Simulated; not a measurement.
# Rh3Zr, r2SCAN with spin-orbit coupling: a self-consistent calculation at fixed positions

Program: an electronic-structure code (development build), plane waves with its own PAW datasets. The cell is a known structure type with other elements put in, at an estimated volume. It was generated, and needn't be a real material.

## Input

Lengths are in Å, energies in eV and positions fractional. Keys for the starting density, mixing and convergence are left out.

```yaml
crystal:
  lattice:
    - [3.811135, 0.0, 0.0]
    - [0.0, 3.811135, 0.0]
    - [0.0, 0.0, 3.811135]
  atoms:
    - { symbol: Rh, position: [0.0, 0.5, 0.5], spin: 1, spin_axis: [0.0, 0.0, 1.0] }
    - { symbol: Rh, position: [0.5, 0.0, 0.5], spin: 1, spin_axis: [0.0, 0.0, 1.0] }
    - { symbol: Rh, position: [0.5, 0.5, 0.0], spin: 1, spin_axis: [0.0, 0.0, 1.0] }
    - { symbol: Zr, position: [0.0, 0.0, 0.0] }
kpoints:
  mp_grid: { grid: [5, 5, 5], shift: [0.5, 0.5, 0.5] }
magnetization:
  noncollinear: true
  spin_orbit: true
scf:
  occupations: { method: fermi_dirac }
hamiltonian:
  pseudopotentials: { kind: paw_fr }
  xc: r2scan
basis:
  ecutwfc: 500
```

## Result

- Free energy: -23417.7962 eV per cell, -5854.4491 eV per atom (its zero depends on the PAW datasets)
- Energy extrapolated to zero smearing: -23417.7449 eV per cell
- Valence electrons: 63
- k-points at the start of the run: 18
- Spin: spinor wavefunctions, with every site's spin moment under 0.01 μB

Electrons near each atom are the smooth valence density's integral over a sphere (radii in Å: Rh 1.40, Zr 1.40). The spheres may overlap, only waves up to 11 Å⁻¹ are summed, and the values aren't ionic charges.

| Atom | Electrons |
|---|---|
| Rh 1 | 16.69 |
| Rh 2 | 16.69 |
| Rh 3 | 16.69 |
| Zr 4 | 10.50 |

Long-wave Fourier components of the smooth valence density, as its integral over the cell times exp(-iG·r), in electrons:

| h k l | d, Å | Re | Im |
|---|---|---|---|
| 0 0 1 | 3.811 | -5.12 | 0.00 |
| 0 1 0 | 3.811 | -5.12 | 0.00 |
| 1 0 0 | 3.811 | -5.12 | 0.00 |
| 0 1 1 | 2.695 | -4.56 | 0.00 |
| 0 1 -1 | 2.695 | -4.56 | 0.00 |
| 1 0 1 | 2.695 | -4.56 | 0.00 |
| 1 0 -1 | 2.695 | -4.56 | 0.00 |
| 1 1 0 | 2.695 | -4.56 | 0.00 |
| 1 -1 0 | 2.695 | -4.56 | 0.00 |
| 1 1 1 | 2.200 | 26.7 | 0.00 |
| 1 1 -1 | 2.200 | 26.7 | 0.00 |
| 1 -1 1 | 2.200 | 26.7 | 0.00 |
| 1 -1 -1 | 2.200 | 26.7 | 0.00 |
| 0 0 2 | 1.906 | 21.3 | 0.00 |

This state isn't known to be the ground state.
